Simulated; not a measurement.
# Sb4Fe4O12, PBE +U: a self-consistent calculation at fixed positions

Program: an electronic-structure code (development build), plane waves with its own PAW datasets. The cell is a known structure type with other elements put in, at an estimated volume. It was generated, and needn't be a real material.

## Input

Lengths are in Å, energies in eV and positions fractional. Keys for the starting density, mixing and convergence are left out.

```yaml
crystal:
  lattice:
    - [5.49618866, 0.0, 0.0]
    - [-2.74809433, 4.75984629, 0.0]
    - [-5.49618866, 3.17323019, 9.1165878]
  atoms:
    - { symbol: Sb, position: [0.0, 0.0, 0.0] }
    - { symbol: Sb, position: [0.0, 0.0, 0.5] }
    - { symbol: Sb, position: [0.5, 0.5, 0.25] }
    - { symbol: Sb, position: [0.5, 0.5, 0.75] }
    - { symbol: Fe, position: [0.22067, 0.77933, 0.331005], spin: 4.0 }
    - { symbol: Fe, position: [0.22067, 0.77933, 0.831005], spin: 4.0 }
    - { symbol: Fe, position: [0.72067, 0.27933, 0.081005], spin: 4.0 }
    - { symbol: Fe, position: [0.72067, 0.27933, 0.581005], spin: 4.0 }
    - { symbol: O, position: [0.40026, 0.06504, 0.42884] }
    - { symbol: O, position: [0.40026, 0.06504, 0.92884] }
    - { symbol: O, position: [0.93496, 0.47754, 0.42884] }
    - { symbol: O, position: [0.93496, 0.47754, 0.92884] }
    - { symbol: O, position: [0.52246, 0.59974, 0.42884] }
    - { symbol: O, position: [0.52246, 0.59974, 0.92884] }
    - { symbol: O, position: [0.43496, 0.09974, 0.17884] }
    - { symbol: O, position: [0.43496, 0.09974, 0.67884] }
    - { symbol: O, position: [0.02246, 0.56504, 0.17884] }
    - { symbol: O, position: [0.02246, 0.56504, 0.67884] }
    - { symbol: O, position: [0.90026, 0.97754, 0.17884] }
    - { symbol: O, position: [0.90026, 0.97754, 0.67884] }
kpoints:
  mp_grid: { grid: [4, 4, 2], shift: [0.0, 0.0, 0.0] }
magnetization:
  spin_polarized: true
scf:
  occupations: { method: fermi_dirac }
hamiltonian:
  pseudopotentials: { kind: paw }
  xc: pbe
  hubbard:
    projectors: all-electron-ortho-atomic
    sites: [{ species: Fe, l: d, u_eff: 4.02 }]
basis:
  ecutwfc: 420
```

## Result

- Free energy: -50655.4060 eV per cell, -2532.7703 eV per atom (its zero depends on the PAW datasets)
- Energy extrapolated to zero smearing: -50655.4060 eV per cell
- Valence electrons: 196
- k-points at the start of the run: 20 (the crystal's symmetry wasn't imposed)
- Spin: collinear
- Total spin moment of the cell: about 0.0 μB

Electrons near each atom are the smooth valence density's integral over a sphere (radii in Å: Sb 1.40, Fe 1.40, O 0.95). The spheres may overlap, only waves up to 11 Å⁻¹ are summed, and the values aren't ionic charges. The spin moments are the program's own, from other spheres that don't overlap.

| Atom | Electrons | Spin moment, μB |
|---|---|---|
| Sb 1 | 12.87 | 0.00 |
| Sb 2 | 12.87 | 0.00 |
| Sb 3 | 12.87 | 0.00 |
| Sb 4 | 12.87 | 0.00 |
| Fe 5 | 16.07 | -3.75 |
| Fe 6 | 16.07 | -3.75 |
| Fe 7 | 16.07 | 3.75 |
| Fe 8 | 16.07 | 3.75 |
| O 9 | 5.70 | -0.05 |
| O 10 | 5.70 | -0.05 |
| O 11 | 5.70 | -0.05 |
| O 12 | 5.70 | -0.05 |
| O 13 | 5.70 | -0.05 |
| O 14 | 5.70 | -0.05 |
| O 15 | 5.70 | 0.05 |
| O 16 | 5.70 | 0.05 |
| O 17 | 5.70 | 0.05 |
| O 18 | 5.70 | 0.05 |
| O 19 | 5.70 | 0.05 |
| O 20 | 5.70 | 0.05 |

Long-wave Fourier components of the smooth valence density, as its integral over the cell times exp(-iG·r), in electrons:

| h k l | d, Å | Re | Im |
|---|---|---|---|
| 0 1 2 | 3.906 | -17.2 | -31.5 |
| 1 0 -2 | 3.906 | -17.2 | 31.5 |
| 1 -1 0 | 3.906 | -17.2 | -31.5 |
| 0 1 -2 | 2.777 | 55.7 | -16.8 |
| 1 0 2 | 2.777 | 55.7 | 16.8 |
| 1 -1 -4 | 2.777 | 55.7 | -16.8 |
| 1 1 0 | 2.748 | 56.3 | 0.00 |
| 1 -2 -2 | 2.748 | 56.3 | 0.00 |
| 2 -1 -2 | 2.748 | 56.3 | 0.00 |
| 1 1 -2 | 2.353 | -16.6 | -13.2 |
| 1 -2 0 | 2.353 | 16.6 | -13.2 |
| 1 -2 -4 | 2.353 | -16.6 | -13.2 |
| 1 1 2 | 2.353 | 16.6 | -13.2 |
| 2 -1 0 | 2.353 | -16.6 | 13.2 |

This state isn't known to be the ground state.
